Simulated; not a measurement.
# Mn2Sb2S4Br2, r2SCAN: a self-consistent calculation at fixed positions

Program: an electronic-structure code (development build), plane waves with its own PAW datasets. The cell matches entry 1528449 of the Crystallography Open Database, at 0.978 times its volume per atom.

## Input

Lengths are in Å, energies in eV and positions fractional. Keys for the starting density, mixing and convergence are left out.

```yaml
crystal:
  lattice:
    - [6.28776193, 1.91124338, 0.0]
    - [6.28776193, -1.91124338, 0.0]
    - [0.16604575, 0.0, -9.51282942]
  atoms:
    - { symbol: Mn, position: [0.0, 0.0, 0.5] }
    - { symbol: Sb, position: [0.291, 0.291, 0.8094] }
    - { symbol: Sb, position: [0.709, 0.709, 0.1906] }
    - { symbol: S, position: [0.924, 0.924, 0.757] }
    - { symbol: S, position: [0.076, 0.076, 0.243] }
    - { symbol: Br, position: [0.366, 0.366, 0.4299] }
    - { symbol: Br, position: [0.634, 0.634, 0.5701] }
    - { symbol: S, position: [0.36, 0.36, 0.04884] }
    - { symbol: S, position: [0.64, 0.64, 0.95116] }
    - { symbol: Mn, position: [0.0, 0.0, 0.0] }
kpoints:
  mp_grid: { grid: [5, 5, 2], shift: [0.0, 0.0, 0.0] }
magnetization:
  spin_polarized: false
scf:
  occupations: { method: fermi_dirac }
  lower_state_search: "off"
hamiltonian:
  pseudopotentials: { kind: paw }
  xc: r2scan
basis:
  ecutwfc: 500
```

## Result

- Free energy: -30016.4201 eV per cell, -3001.6420 eV per atom (its zero depends on the PAW datasets)
- Energy extrapolated to zero smearing: -30016.2003 eV per cell
- Valence electrons: 98
- k-points at the start of the run: 18
- Spin: not polarised

Electrons near each atom are the smooth valence density's integral over a sphere (radii in Å: Mn 1.40, Sb 1.40, S 1.32, Br 1.40). The spheres may overlap, only waves up to 11 Å⁻¹ are summed, and the values aren't ionic charges.

| Atom | Electrons |
|---|---|
| Mn 1 | 14.03 |
| Sb 2 | 12.95 |
| Sb 3 | 12.95 |
| S 4 | 5.33 |
| S 5 | 5.33 |
| Br 6 | 6.08 |
| Br 7 | 6.08 |
| S 8 | 5.33 |
| S 9 | 5.33 |
| Mn 10 | 14.10 |

Long-wave Fourier components of the smooth valence density, as its integral over the cell times exp(-iG·r), in electrons:

| h k l | d, Å | Re | Im |
|---|---|---|---|
| 0 0 1 | 9.513 | 9.57 | 0.00 |
| 1 1 0 | 6.287 | 7.36 | 0.00 |
| 1 1 1 | 5.287 | -19.3 | 0.00 |
| 1 1 -1 | 5.203 | 3.35 | 0.00 |
| 0 0 2 | 4.756 | 13.1 | 0.00 |
| 1 1 2 | 3.825 | 21.2 | 0.00 |
| 1 1 -2 | 3.762 | 40.2 | 0.00 |
| 0 1 0 | 3.657 | 14.4 | 0.00 |
| 1 0 0 | 3.657 | 14.4 | 0.00 |
| 0 1 1 | 3.420 | 9.74 | 0.00 |
| 1 0 1 | 3.420 | 9.74 | 0.00 |
| 0 1 -1 | 3.408 | -11.9 | 0.00 |
| 1 0 -1 | 3.408 | -11.9 | 0.00 |
| 0 0 3 | 3.171 | -15.3 | 0.00 |

This state isn't known to be the ground state.
